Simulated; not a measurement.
# Ag2Li4Pb2, PBE: a self-consistent calculation at fixed positions

Program: an electronic-structure code (development build), plane waves with its own PAW datasets. The cell is strained, with displaced atoms. It was generated, and needn't be a real material.

## Input

Lengths are in Å, energies in eV and positions fractional. Keys for the starting density, mixing and convergence are left out.

```yaml
crystal:
  lattice:
    - [-3.397575, 6.82342, 3.321402]
    - [3.472247, -0.008013, 3.4121]
    - [3.449649, 3.430455, 0.014584]
  atoms:
    - { symbol: Ag, position: [0.396757, 0.126867, 0.728707] }
    - { symbol: Ag, position: [0.861314, 0.586, 0.80106] }
    - { symbol: Li, position: [0.143594, 0.39895, 0.257893] }
    - { symbol: Li, position: [0.607496, 0.888945, 0.277528] }
    - { symbol: Pb, position: [0.983758, 0.991315, 0.019] }
    - { symbol: Pb, position: [0.466414, 0.483216, 0.00014] }
    - { symbol: Li, position: [0.265298, 0.759902, 0.489711] }
    - { symbol: Li, position: [0.784746, 0.257891, 0.457814] }
kpoints:
  mp_grid: { grid: [3, 5, 5], shift: [0.0, 0.0, 0.5] }
magnetization:
  spin_polarized: false
scf:
  occupations: { method: fermi_dirac, width: 0.0183 }
  lower_state_search: "off"
hamiltonian:
  pseudopotentials: { kind: paw }
  xc: pbe
basis:
  ecutwfc: 420
```

## Result

- Free energy: -39814.3449 eV per cell, -4976.7931 eV per atom (its zero depends on the PAW datasets)
- Energy extrapolated to zero smearing: -39814.3425 eV per cell
- Valence electrons: 78
- k-points at the start of the run: 38
- Spin: not polarised

Electrons near each atom are the smooth valence density's integral over a sphere (radii in Å: Ag 1.40, Li 1.40, Pb 1.40). The spheres may overlap, only waves up to 11 Å⁻¹ are summed, and the values aren't ionic charges.

| Atom | Electrons |
|---|---|
| Ag 1 | 18.06 |
| Ag 2 | 18.03 |
| Li 3 | 2.68 |
| Li 4 | 2.60 |
| Pb 5 | 12.07 |
| Pb 6 | 12.15 |
| Li 7 | 2.55 |
| Li 8 | 2.60 |

Long-wave Fourier components of the smooth valence density, as the integral over the cell of the density times exp(-iG·r), in electrons:

| h k l | d, Å | Re | Im |
|---|---|---|---|
| 1 0 0 | 7.806 | -2.62 | 1.04 |
| 0 1 1 | 4.164 | -2.74 | 0.30 |
| 1 0 1 | 4.134 | 3.01 | 0.13 |
| 0 1 0 | 4.117 | -2.43 | -3.45 |
| 1 -1 0 | 3.973 | 10.1 | -23.4 |
| 1 1 1 | 3.961 | 15.3 | -22.1 |
| 0 0 1 | 3.938 | 17.0 | 22.7 |
| 2 0 0 | 3.903 | 15.3 | 31.8 |
| 1 -1 -1 | 3.442 | -10.1 | 1.71 |
| 2 0 1 | 3.423 | -11.0 | 8.03 |
| 1 1 0 | 3.382 | -10.2 | 1.13 |
| 2 -1 0 | 3.154 | 2.41 | -0.23 |
| 2 1 1 | 3.121 | 3.63 | -1.28 |
| 1 0 -1 | 3.112 | 5.60 | 6.34 |

This state isn't known to be the ground state.
